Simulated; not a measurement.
# Co2Br4, PBE: a self-consistent calculation at fixed positions

Program: an electronic-structure code (development build), plane waves with its own PAW datasets. The cell is strained, with displaced atoms. It was generated, and needn't be a real material.

## Input

Lengths are in Å, energies in eV and positions fractional. Keys for the starting density, mixing and convergence are left out.

```yaml
crystal:
  lattice:
    - [5.480566, 3.171186, -0.02104]
    - [-1.863798, 3.235172, 0.02383]
    - [-0.03731, 0.024219, 6.087644]
  atoms:
    - { symbol: Co, position: [0.005867, 0.966412, 0.024342], spin: 3.0 }
    - { symbol: Co, position: [0.466871, 0.541628, 0.973424], spin: 3.0 }
    - { symbol: Br, position: [0.152025, 0.5146, 0.252458] }
    - { symbol: Br, position: [0.651484, 0.076893, 0.276366] }
    - { symbol: Br, position: [0.333331, 0.017155, 0.770396] }
    - { symbol: Br, position: [0.839886, 0.612835, 0.733508] }
kpoints:
  mp_grid: { grid: [3, 5, 3], shift: [0.5, 0.0, 0.0] }
magnetization:
  spin_polarized: true
scf:
  occupations: { method: gaussian, width: 0.2603 }
hamiltonian:
  pseudopotentials: { kind: paw }
  xc: pbe
basis:
  ecutwfc: 420
```

## Result

- Free energy: -21386.0692 eV per cell, -3564.3449 eV per atom (its zero depends on the PAW datasets)
- Energy extrapolated to zero smearing: -21385.9579 eV per cell
- Valence electrons: 62
- k-points at the start of the run: 23
- Spin: collinear
- Total spin moment of the cell: about 5.9 μB

Electrons near each atom are the smooth valence density's integral over a sphere (radii in Å: Co 1.39, Br 1.40). The spheres may overlap, only waves up to 11 Å⁻¹ are summed, and the values aren't ionic charges. The spin moments are the program's own, from other spheres that don't overlap.

| Atom | Electrons | Spin moment, μB |
|---|---|---|
| Co 1 | 16.17 | 2.39 |
| Co 2 | 16.18 | 2.34 |
| Br 3 | 6.13 | 0.18 |
| Br 4 | 6.01 | 0.19 |
| Br 5 | 6.19 | 0.17 |
| Br 6 | 6.06 | 0.18 |

Long-wave Fourier components of the smooth valence density, as the integral over the cell of the density times exp(-iG·r), in electrons:

| h k l | d, Å | Re | Im |
|---|---|---|---|
| 1 0 0 | 6.332 | 0.49 | -3.83 |
| 0 0 1 | 6.087 | 29.7 | 0.19 |
| 1 0 -1 | 4.403 | -0.27 | -0.64 |
| 1 0 1 | 4.374 | 0.62 | -9.28 |
| 0 1 0 | 3.733 | 0.66 | 7.12 |
| 1 1 0 | 3.219 | 18.6 | 4.01 |
| 1 -1 0 | 3.213 | 18.2 | 0.45 |
| 0 1 1 | 3.201 | -2.63 | 3.06 |
| 2 0 0 | 3.166 | 19.5 | 3.88 |
| 0 1 -1 | 3.164 | 3.39 | 8.81 |
| 0 0 2 | 3.044 | 12.5 | 1.54 |
| 1 -1 -1 | 2.859 | 15.9 | -1.15 |
| 1 1 1 | 2.855 | 31.8 | -1.27 |
| 1 1 -1 | 2.836 | 15.9 | 2.98 |

This state isn't known to be the ground state.
